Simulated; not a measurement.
# GaNb4S8, PBE: a self-consistent calculation at fixed positions

Program: an electronic-structure code (development build), plane waves with its own PAW datasets. The cell is a slab in vacuum. It was generated, and needn't be a real material.

## Input

Lengths are in Å, energies in eV and positions fractional. Keys for the starting density, mixing and convergence are left out.

```yaml
crystal:
  lattice:
    - [7.0983, 0.0, 0.0]
    - [3.745447, -6.179166, 0.0]
    - [0.0, 0.0, 18.74298054]
  atoms:
    - { symbol: Ga, position: [0.077272, 0.096154, 0.43795896] }
    - { symbol: Nb, position: [0.900439, 0.902029, 0.61752337] }
    - { symbol: Nb, position: [0.467632, 0.95368, 0.61982642] }
    - { symbol: Nb, position: [0.879951, 0.51471, 0.6053241] }
    - { symbol: Nb, position: [0.75602, 0.738276, 0.48292153] }
    - { symbol: S, position: [0.573536, 0.605379, 0.55147388] }
    - { symbol: S, position: [0.098151, 0.62894, 0.55490876] }
    - { symbol: S, position: [0.576849, 0.156249, 0.55264291] }
    - { symbol: S, position: [0.426695, 0.415822, 0.40808795] }
    - { symbol: S, position: [0.907616, 0.924767, 0.38017359] }
    - { symbol: S, position: [0.433323, 0.934672, 0.38968111] }
    - { symbol: S, position: [0.898857, 0.439757, 0.38565772] }
    - { symbol: S, position: [0.048418, 0.095752, 0.54903738] }
kpoints:
  mp_grid: { grid: [3, 3, 1], shift: [0.5, 0.5, 0.0] }
magnetization:
  spin_polarized: false
scf:
  occupations: { method: fermi_dirac }
hamiltonian:
  pseudopotentials: { kind: paw }
  xc: pbe
basis:
  ecutwfc: 420
```

## Result

- Free energy: -29205.1240 eV per cell, -2246.5480 eV per atom (its zero depends on the PAW datasets)
- Energy extrapolated to zero smearing: -29204.8475 eV per cell
- Valence electrons: 113
- k-points at the start of the run: 5
- Spin: not polarised

Electrons near each atom are the smooth valence density's integral over a sphere (radii in Å: Ga 1.40, Nb 1.40, S 1.32). The spheres may overlap, only waves up to 11 Å⁻¹ are summed, and the values aren't ionic charges.

| Atom | Electrons |
|---|---|
| Ga 1 | 12.37 |
| Nb 2 | 11.69 |
| Nb 3 | 11.24 |
| Nb 4 | 11.69 |
| Nb 5 | 11.29 |
| S 6 | 5.65 |
| S 7 | 5.81 |
| S 8 | 5.37 |
| S 9 | 4.75 |
| S 10 | 5.03 |
| S 11 | 5.11 |
| S 12 | 5.12 |
| S 13 | 5.51 |

Long-wave Fourier components of the smooth valence density, as the integral over the cell of the density times exp(-iG·r), in electrons:

| h k l | d, Å | Re | Im |
|---|---|---|---|
| 0 0 1 | 18.743 | -93.6 | 11.3 |
| 0 0 2 | 9.371 | 47.2 | -16.1 |
| 0 0 3 | 6.248 | 0.84 | 12.5 |
| 1 1 0 | 6.239 | -17.1 | -10.1 |
| 0 1 0 | 6.179 | 16.7 | 14.4 |
| 1 0 0 | 6.070 | 15.7 | 18.7 |
| 1 1 1 | 5.920 | 9.69 | 0.75 |
| 1 1 -1 | 5.920 | 17.3 | 17.8 |
| 0 1 1 | 5.869 | -20.8 | -9.68 |
| 0 1 -1 | 5.869 | -4.58 | -13.5 |
| 1 0 1 | 5.775 | -20.5 | -16.0 |
| 1 0 -1 | 5.775 | -6.33 | -14.7 |
| 1 1 2 | 5.193 | 1.50 | 5.19 |
| 1 1 -2 | 5.193 | -11.8 | -19.1 |

This state isn't known to be the ground state.
